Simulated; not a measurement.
# Y2Fe2S4, a composed functional: a self-consistent calculation at fixed positions

Program: an electronic-structure code (development build), plane waves with its own PAW datasets. The cell is a known structure type with other elements put in, then strained and with its atoms displaced. It was generated, and needn't be a real material.

## Input

Lengths are in Å, energies in eV and positions fractional. Keys for the starting density, mixing and convergence are left out.

```yaml
crystal:
  lattice:
    - [0.135089, 5.300779, 0.085213]
    - [5.778307, -2.502096, 0.002594]
    - [2.766382, 2.622346, -6.04872]
  atoms:
    - { symbol: "Y", position: [0.03709, 0.694601, 0.630617] }
    - { symbol: "Y", position: [0.952481, 0.290072, 0.372523] }
    - { symbol: Fe, position: [0.251429, 0.001693, 0.005493] }
    - { symbol: Fe, position: [0.718978, 0.984491, 0.008205] }
    - { symbol: S, position: [0.263305, 0.228768, 0.681565] }
    - { symbol: S, position: [0.72819, 0.774682, 0.296392] }
    - { symbol: S, position: [0.426596, 0.73207, 0.920275] }
    - { symbol: S, position: [0.613674, 0.237195, 0.082232] }
kpoints:
  mp_grid: { grid: [3, 2, 2], shift: [0, 0, 0] }
magnetization:
  spin_polarized: false
scf:
  occupations: { method: fermi_dirac }
hamiltonian:
  pseudopotentials: { kind: paw }
  xc: { exchange: pbesol, correlation: pbesol, exx: { coeff: 0.078 } }
basis:
  ecutwfc: 420
```

## Result

The hybrid ran on the mesh above. Its free energy and density were then corrected to a 4×4×3 mesh, by adding the change that a PBEsol run showed between the two meshes.

- Free energy: -20052.8603 eV per cell, -2506.6075 eV per atom (its zero depends on the PAW datasets)
- Valence electrons: 78
- k-points at the start of the run: 8
- Spin: not polarised

Electrons near each atom are the smooth valence density's integral over a sphere (radii in Å: Y 1.40, Fe 1.40, S 1.32). The spheres may overlap, only waves up to 11 Å⁻¹ are summed, and the values aren't ionic charges.

| Atom | Electrons |
|---|---|
| Y 1 | 8.57 |
| Y 2 | 8.58 |
| Fe 3 | 15.76 |
| Fe 4 | 16.38 |
| S 5 | 5.15 |
| S 6 | 5.26 |
| S 7 | 5.38 |
| S 8 | 5.58 |

Long-wave Fourier components of the smooth valence density, as its integral over the cell times exp(-iG·r), in electrons:

| h k l | d, Å | Re | Im |
|---|---|---|---|
| 0 0 1 | 6.110 | 22.4 | -1.45 |
| 0 1 0 | 5.356 | 24.7 | 0.96 |
| 0 1 1 | 5.179 | 23.9 | -0.22 |
| 1 0 1 | 4.773 | -5.34 | 1.04 |
| 1 -1 0 | 4.656 | -5.61 | 1.41 |
| 1 0 0 | 4.298 | 3.42 | 1.01 |
| 1 -1 1 | 4.074 | 4.92 | 1.16 |
| 1 -1 -1 | 3.419 | -8.29 | 0.07 |
| 0 1 -1 | 3.410 | 31.6 | 3.55 |
| 1 0 2 | 3.386 | -9.06 | -0.68 |
| 0 1 2 | 3.274 | 25.0 | -1.77 |
| 1 1 1 | 3.207 | -3.65 | -0.87 |
| 0 0 2 | 3.055 | 21.4 | -2.61 |
| 1 -2 0 | 3.045 | -0.19 | -0.90 |

This state isn't known to be the ground state.
